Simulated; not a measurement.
# Ag3Ca2As3, a composed functional: a self-consistent calculation at fixed positions

Program: an electronic-structure code (development build), plane waves with its own PAW datasets. The cell is a crystal's, with a point defect. It was generated, and needn't be a real material.

## Input

Lengths are in Å, energies in eV and positions fractional. Keys for the starting density, mixing and convergence are left out.

```yaml
crystal:
  lattice:
    - [7.24309, -0.000462, 0.000199]
    - [-3.621945, 6.272255, 0.00012]
    - [0.000118, 0.00015, 4.293198]
  atoms:
    - { symbol: Ag, position: [0.235069, 0.95248, 0.041787] }
    - { symbol: Ag, position: [0.741383, 0.756356, 0.036574] }
    - { symbol: Ag, position: [0.013838, 0.249949, 0.947643] }
    - { symbol: Ca, position: [0.6188, 0.042634, 0.453305] }
    - { symbol: Ca, position: [0.37533, 0.361501, 0.502745] }
    - { symbol: As, position: [0.34975, 0.696953, 0.01503] }
    - { symbol: As, position: [0.634706, 0.313209, 0.963556] }
    - { symbol: As, position: [0.982861, 0.999127, 0.541566] }
kpoints:
  mp_grid: { grid: [3, 3, 4], shift: [0.0, 0.0, 0.5] }
magnetization:
  spin_polarized: false
scf:
  occupations: { method: gaussian, width: 0.1941 }
  lower_state_search: "off"
hamiltonian:
  pseudopotentials: { kind: paw }
  xc: { exchange: rpw86, correlation: none }
basis:
  ecutwfc: 420
```

## Result

- Free energy: -40867.7228 eV per cell, -5108.4654 eV per atom (its zero depends on the PAW datasets)
- Energy extrapolated to zero smearing: -40867.6722 eV per cell
- Valence electrons: 122
- k-points at the start of the run: 18
- Spin: not polarised

Electrons near each atom are the smooth valence density's integral over a sphere (radii in Å: Ag 1.40, Ca 1.40, As 1.40). The spheres may overlap, only waves up to 11 Å⁻¹ are summed, and the values aren't ionic charges.

| Atom | Electrons |
|---|---|
| Ag 1 | 18.11 |
| Ag 2 | 18.03 |
| Ag 3 | 18.08 |
| Ca 4 | 8.55 |
| Ca 5 | 8.51 |
| As 6 | 14.09 |
| As 7 | 14.07 |
| As 8 | 14.17 |

Long-wave Fourier components of the smooth valence density, as its integral over the cell times exp(-iG·r), in electrons:

| h k l | d, Å | Re | Im |
|---|---|---|---|
| 1 -1 0 | 6.273 | 15.7 | 5.25 |
| 1 0 0 | 6.272 | 2.18 | -0.98 |
| 0 1 0 | 6.272 | 23.5 | -3.24 |
| 0 0 1 | 4.293 | 42.4 | 0.28 |
| 2 -1 0 | 3.622 | 16.7 | 24.6 |
| 1 -2 0 | 3.622 | 4.36 | -14.9 |
| 1 1 0 | 3.621 | 18.7 | -13.8 |
| 1 -1 1 | 3.543 | -14.8 | -0.68 |
| 1 0 1 | 3.543 | -3.53 | 4.81 |
| 1 -1 -1 | 3.543 | -6.61 | -4.86 |
| 0 1 1 | 3.543 | 4.84 | 7.95 |
| 1 0 -1 | 3.543 | -0.05 | -10.1 |
| 0 1 -1 | 3.543 | -18.6 | 14.4 |
| 2 -2 0 | 3.136 | -2.85 | 4.72 |

This state isn't known to be the ground state.
